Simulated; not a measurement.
# B2O6Li2Cd2, a composed functional: a self-consistent calculation at fixed positions

Program: an electronic-structure code (development build), plane waves with its own PAW datasets. The cell is disordered. It was generated, and needn't be a real material.

## Input

Lengths are in Å, energies in eV and positions fractional. Keys for the starting density, mixing and convergence are left out.

```yaml
crystal:
  lattice:
    - [5.00512, -0.503786, 0.65648]
    - [0.275959, 6.702428, 1.430441]
    - [0.058973, -0.620898, 4.23713]
  atoms:
    - { symbol: B, position: [0.261992, 0.932731, 0.55226] }
    - { symbol: B, position: [0.518045, 0.219066, 0.018886] }
    - { symbol: O, position: [0.163094, 0.328572, 0.469216] }
    - { symbol: O, position: [0.534434, 0.763717, 0.33276] }
    - { symbol: O, position: [0.857881, 0.40617, 0.042904] }
    - { symbol: O, position: [0.858043, 0.210226, 0.716517] }
    - { symbol: Li, position: [0.058979, 0.095252, 0.135418] }
    - { symbol: Li, position: [0.647027, 0.906276, 0.832911] }
    - { symbol: Cd, position: [0.949088, 0.639068, 0.452616] }
    - { symbol: Cd, position: [0.39686, 0.536872, 0.783219] }
    - { symbol: O, position: [0.618737, 0.030853, 0.335377] }
    - { symbol: O, position: [0.050563, 0.791724, 0.926995] }
kpoints:
  mp_grid: { grid: [4, 3, 4], shift: [0.0, 0.0, 0.0] }
magnetization:
  spin_polarized: false
scf:
  occupations: { method: gaussian, width: 0.0469 }
  lower_state_search: "off"
hamiltonian:
  pseudopotentials: { kind: paw }
  xc: { exchange: r2scan, correlation: pbe }
basis:
  ecutwfc: 500
```

## Result

- Free energy: -20652.1020 eV per cell, -1721.0085 eV per atom (its zero depends on the PAW datasets)
- Energy extrapolated to zero smearing: -20652.0987 eV per cell
- Valence electrons: 88
- k-points at the start of the run: 26
- Spin: not polarised

Electrons near each atom are the smooth valence density's integral over a sphere (radii in Å: B 1.15, O 0.95, Li 1.40, Cd 1.40). The spheres may overlap, only waves up to 11 Å⁻¹ are summed, and the values aren't ionic charges.

| Atom | Electrons |
|---|---|
| B 1 | 2.16 |
| B 2 | 2.14 |
| O 3 | 5.38 |
| O 4 | 5.49 |
| O 5 | 5.37 |
| O 6 | 5.35 |
| Li 7 | 2.73 |
| Li 8 | 2.76 |
| Cd 9 | 18.54 |
| Cd 10 | 18.52 |
| O 11 | 5.47 |
| O 12 | 5.51 |

Long-wave Fourier components of the smooth valence density, as its integral over the cell times exp(-iG·r), in electrons:

| h k l | d, Å | Re | Im |
|---|---|---|---|
| 0 1 0 | 6.838 | -20.9 | 13.0 |
| 1 0 0 | 5.007 | 6.78 | 1.13 |
| 0 0 1 | 4.220 | -11.1 | 7.46 |
| 1 -1 0 | 4.121 | -4.27 | 6.27 |
| 1 1 0 | 3.963 | -1.91 | 9.74 |
| 0 1 1 | 3.711 | 5.85 | -19.9 |
| 1 0 1 | 3.512 | 1.16 | -8.19 |
| 0 1 -1 | 3.482 | 1.36 | 4.46 |
| 0 2 0 | 3.419 | 2.08 | -12.8 |
| 1 1 1 | 3.163 | 14.0 | 19.0 |
| 1 -1 1 | 3.087 | -6.55 | 11.3 |
| 1 0 -1 | 3.001 | -16.1 | 5.30 |
| 1 -2 0 | 2.879 | -17.7 | -0.71 |
| 1 -1 -1 | 2.827 | 13.1 | -6.64 |

This state isn't known to be the ground state.
